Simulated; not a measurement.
# Si4Re4La2, r2SCAN: a self-consistent calculation at fixed positions

Program: an electronic-structure code (development build), plane waves with its own PAW datasets. The cell is strained, with displaced atoms. It was generated, and needn't be a real material.

## Input

Lengths are in Å, energies in eV and positions fractional. Keys for the starting density, mixing and convergence are left out.

```yaml
crystal:
  lattice:
    - [0.015538, 4.218879, -0.01022]
    - [4.398794, 0.015878, -0.048768]
    - [2.328274, 2.143314, -10.916589]
  atoms:
    - { symbol: Si, position: [0.631709, 0.356312, 0.284313] }
    - { symbol: Si, position: [0.396392, 0.619303, 0.702459] }
    - { symbol: Re, position: [0.96954, 0.712065, 0.575321] }
    - { symbol: Re, position: [0.03158, 0.284027, 0.432671] }
    - { symbol: Re, position: [0.466529, 0.205457, 0.569354] }
    - { symbol: Re, position: [0.524958, 0.793236, 0.430635] }
    - { symbol: La, position: [0.121876, 0.905535, 0.181842] }
    - { symbol: La, position: [0.827792, 0.078844, 0.835134] }
    - { symbol: Si, position: [0.70452, 0.464757, 0.076452] }
    - { symbol: Si, position: [0.280355, 0.530787, 0.91976] }
kpoints:
  mp_grid: { grid: [4, 4, 2], shift: [0.0, 0.5, 0.0] }
magnetization:
  spin_polarized: false
scf:
  occupations: { method: fermi_dirac }
  lower_state_search: "off"
hamiltonian:
  pseudopotentials: { kind: paw }
  xc: r2scan
basis:
  ecutwfc: 500
```

## Result

- Free energy: -58613.0958 eV per cell, -5861.3096 eV per atom (its zero depends on the PAW datasets)
- Energy extrapolated to zero smearing: -58613.0311 eV per cell
- Valence electrons: 98
- k-points at the start of the run: 16
- Spin: not polarised

Electrons near each atom are the smooth valence density's integral over a sphere (radii in Å: Si 1.40, Re 1.40, La 1.40). The spheres may overlap, only waves up to 11 Å⁻¹ are summed, and the values aren't ionic charges.

| Atom | Electrons |
|---|---|
| Si 1 | 3.62 |
| Si 2 | 3.70 |
| Re 3 | 13.77 |
| Re 4 | 13.75 |
| Re 5 | 13.79 |
| Re 6 | 13.73 |
| La 7 | 8.19 |
| La 8 | 8.16 |
| Si 9 | 3.34 |
| Si 10 | 3.29 |

Long-wave Fourier components of the smooth valence density, as its integral over the cell times exp(-iG·r), in electrons:

| h k l | d, Å | Re | Im |
|---|---|---|---|
| 0 0 1 | 10.885 | -37.8 | 0.15 |
| 0 0 2 | 5.442 | 20.7 | -0.15 |
| 0 1 1 | 4.330 | 3.17 | -0.36 |
| 0 1 0 | 4.292 | 4.87 | 0.23 |
| 1 0 1 | 4.145 | -0.70 | 0.51 |
| 1 0 0 | 4.138 | 3.29 | 0.76 |
| 0 1 2 | 3.799 | 1.33 | -0.02 |
| 0 1 -1 | 3.725 | -0.85 | 0.46 |
| 1 0 2 | 3.655 | -7.31 | -1.63 |
| 1 0 -1 | 3.640 | 6.53 | 2.42 |
| 0 0 3 | 3.628 | -17.2 | 2.34 |
| 0 1 3 | 3.129 | -8.91 | 1.92 |
| 0 1 -2 | 3.060 | -7.38 | -2.07 |
| 1 1 1 | 3.055 | 0.25 | 0.11 |

This state isn't known to be the ground state.
